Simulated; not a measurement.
# N2H8I2O4, r2SCAN: a self-consistent calculation at fixed positions

Program: an electronic-structure code (development build), plane waves with its own PAW datasets. The cell is a known structure type with other elements put in, then strained and with its atoms displaced. It was generated, and needn't be a real material.

## Input

Lengths are in Å, energies in eV and positions fractional. Keys for the starting density, mixing and convergence are left out.

```yaml
crystal:
  lattice:
    - [6.983994, 0.021164, 0.023931]
    - [0.021164, 7.027527, -0.062982]
    - [0.01424, -0.037478, 4.154907]
  atoms:
    - { symbol: "N", position: [0.003804, 0.000797, 0.507563] }
    - { symbol: "N", position: [0.518008, 0.504797, 0.500727] }
    - { symbol: H, position: [0.053875, 0.12597, 0.345126] }
    - { symbol: H, position: [0.114922, 0.94739, 0.689422] }
    - { symbol: H, position: [0.944634, 0.886457, 0.309531] }
    - { symbol: H, position: [0.883597, 0.04209, 0.683158] }
    - { symbol: H, position: [0.525529, 0.394478, 0.672451] }
    - { symbol: H, position: [0.604449, 0.546224, 0.316154] }
    - { symbol: H, position: [0.471401, 0.618141, 0.682715] }
    - { symbol: H, position: [0.377969, 0.475501, 0.328875] }
    - { symbol: I, position: [0.99962, 0.497891, 0.901733] }
    - { symbol: I, position: [0.499108, 0.006121, 0.109382] }
    - { symbol: O, position: [0.355753, 0.868645, 0.871265] }
    - { symbol: O, position: [0.853237, 0.639081, 0.139743] }
    - { symbol: O, position: [0.662881, 0.1509, 0.887048] }
    - { symbol: O, position: [0.140317, 0.366976, 0.106036] }
kpoints:
  mp_grid: { grid: [3, 3, 4], shift: [0.0, 0.5, 0.5] }
magnetization:
  spin_polarized: false
scf:
  occupations: { method: fermi_dirac }
  lower_state_search: "off"
hamiltonian:
  pseudopotentials: { kind: paw }
  xc: r2scan
basis:
  ecutwfc: 500
```

## Result

- Free energy: -18217.1610 eV per cell, -1138.5726 eV per atom (its zero depends on the PAW datasets)
- Energy extrapolated to zero smearing: -18217.1610 eV per cell
- Valence electrons: 76
- k-points at the start of the run: 18
- Spin: not polarised

Electrons near each atom are the smooth valence density's integral over a sphere (radii in Å: N 1.02, H 0.66, I 1.40, O 0.95). The spheres may overlap, only waves up to 11 Å⁻¹ are summed, and the values aren't ionic charges.

| Atom | Electrons |
|---|---|
| N 1 | 5.21 |
| N 2 | 5.39 |
| H 3 | 0.69 |
| H 4 | 0.72 |
| H 5 | 0.64 |
| H 6 | 0.74 |
| H 7 | 0.84 |
| H 8 | 0.91 |
| H 9 | 0.75 |
| H 10 | 0.63 |
| I 11 | 16.77 |
| I 12 | 16.11 |
| O 13 | 5.86 |
| O 14 | 5.86 |
| O 15 | 5.74 |
| O 16 | 6.03 |

Long-wave Fourier components of the smooth valence density, as its integral over the cell times exp(-iG·r), in electrons:

| h k l | d, Å | Re | Im |
|---|---|---|---|
| 0 1 0 | 7.027 | -0.35 | -0.79 |
| 1 0 0 | 6.984 | 0.59 | 0.88 |
| 1 1 0 | 4.969 | -22.2 | -0.90 |
| 1 -1 0 | 4.938 | -22.9 | -0.64 |
| 0 0 1 | 4.154 | 24.1 | -0.47 |
| 0 1 -1 | 3.605 | -0.96 | 3.01 |
| 1 0 1 | 3.581 | 1.55 | 5.38 |
| 1 0 -1 | 3.560 | 0.15 | -5.89 |
| 0 1 1 | 3.548 | -0.11 | -5.98 |
| 0 2 0 | 3.513 | 28.7 | -0.66 |
| 2 0 0 | 3.492 | 26.2 | -0.48 |
| 1 -1 1 | 3.207 | -31.7 | -7.12 |
| 1 1 -1 | 3.199 | -30.7 | -9.13 |
| 1 1 1 | 3.175 | -28.8 | 10.9 |

This state isn't known to be the ground state.
